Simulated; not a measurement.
# ScB2Co3, PBE: a self-consistent calculation at fixed positions

Program: an electronic-structure code (development build), plane waves with its own PAW datasets. The cell is strained, with displaced atoms. It was generated, and needn't be a real material.

## Input

Lengths are in Å, energies in eV and positions fractional. Keys for the starting density, mixing and convergence are left out.

```yaml
crystal:
  lattice:
    - [4.741014, 0.059304, -0.036753]
    - [-2.319148, 4.264444, 0.068094]
    - [-0.022646, 0.035373, 3.209855]
  atoms:
    - { symbol: Sc, position: [0.986154, 0.01071, 0.002571] }
    - { symbol: B, position: [0.343163, 0.656902, 0.010033] }
    - { symbol: B, position: [0.671433, 0.362007, 0.982877] }
    - { symbol: Co, position: [0.501111, 0.020275, 0.509479] }
    - { symbol: Co, position: [0.495753, 0.498787, 0.49771] }
    - { symbol: Co, position: [0.997966, 0.475706, 0.497102] }
kpoints:
  mp_grid: { grid: [4, 4, 6], shift: [0.0, 0.0, 0.5] }
magnetization:
  spin_polarized: false
scf:
  occupations: { method: fermi_dirac }
  lower_state_search: "off"
hamiltonian:
  pseudopotentials: { kind: paw }
  xc: pbe
basis:
  ecutwfc: 420
```

## Result

- Free energy: -17828.7457 eV per cell, -2971.4576 eV per atom (its zero depends on the PAW datasets)
- Energy extrapolated to zero smearing: -17828.6665 eV per cell
- Valence electrons: 68
- k-points at the start of the run: 48
- Spin: not polarised

Electrons near each atom are the smooth valence density's integral over a sphere (radii in Å: Sc 1.40, B 1.15, Co 1.39). The spheres may overlap, only waves up to 11 Å⁻¹ are summed, and the values aren't ionic charges.

| Atom | Electrons |
|---|---|
| Sc 1 | 9.57 |
| B 2 | 2.91 |
| B 3 | 2.97 |
| Co 4 | 17.14 |
| Co 5 | 17.54 |
| Co 6 | 17.31 |

Long-wave Fourier components of the smooth valence density, as its integral over the cell times exp(-iG·r), in electrons:

| h k l | d, Å | Re | Im |
|---|---|---|---|
| 0 1 0 | 4.292 | -8.86 | -4.59 |
| 1 0 0 | 4.193 | -8.52 | 0.71 |
| 1 -1 0 | 4.106 | -7.76 | 1.77 |
| 0 0 1 | 3.209 | -29.4 | 0.32 |
| 0 1 1 | 2.599 | 16.1 | 3.99 |
| 1 -1 -1 | 2.559 | 15.6 | 1.13 |
| 1 0 -1 | 2.551 | 16.0 | 1.43 |
| 1 0 1 | 2.546 | 15.6 | -0.25 |
| 0 1 -1 | 2.542 | 15.4 | 2.07 |
| 1 -1 1 | 2.499 | 15.9 | -0.37 |
| 1 1 0 | 2.477 | -4.00 | -0.05 |
| 1 -2 0 | 2.423 | -4.59 | -4.79 |
| 2 -1 0 | 2.370 | -4.45 | 3.24 |
| 0 2 0 | 2.146 | 33.5 | 0.06 |

This state isn't known to be the ground state.
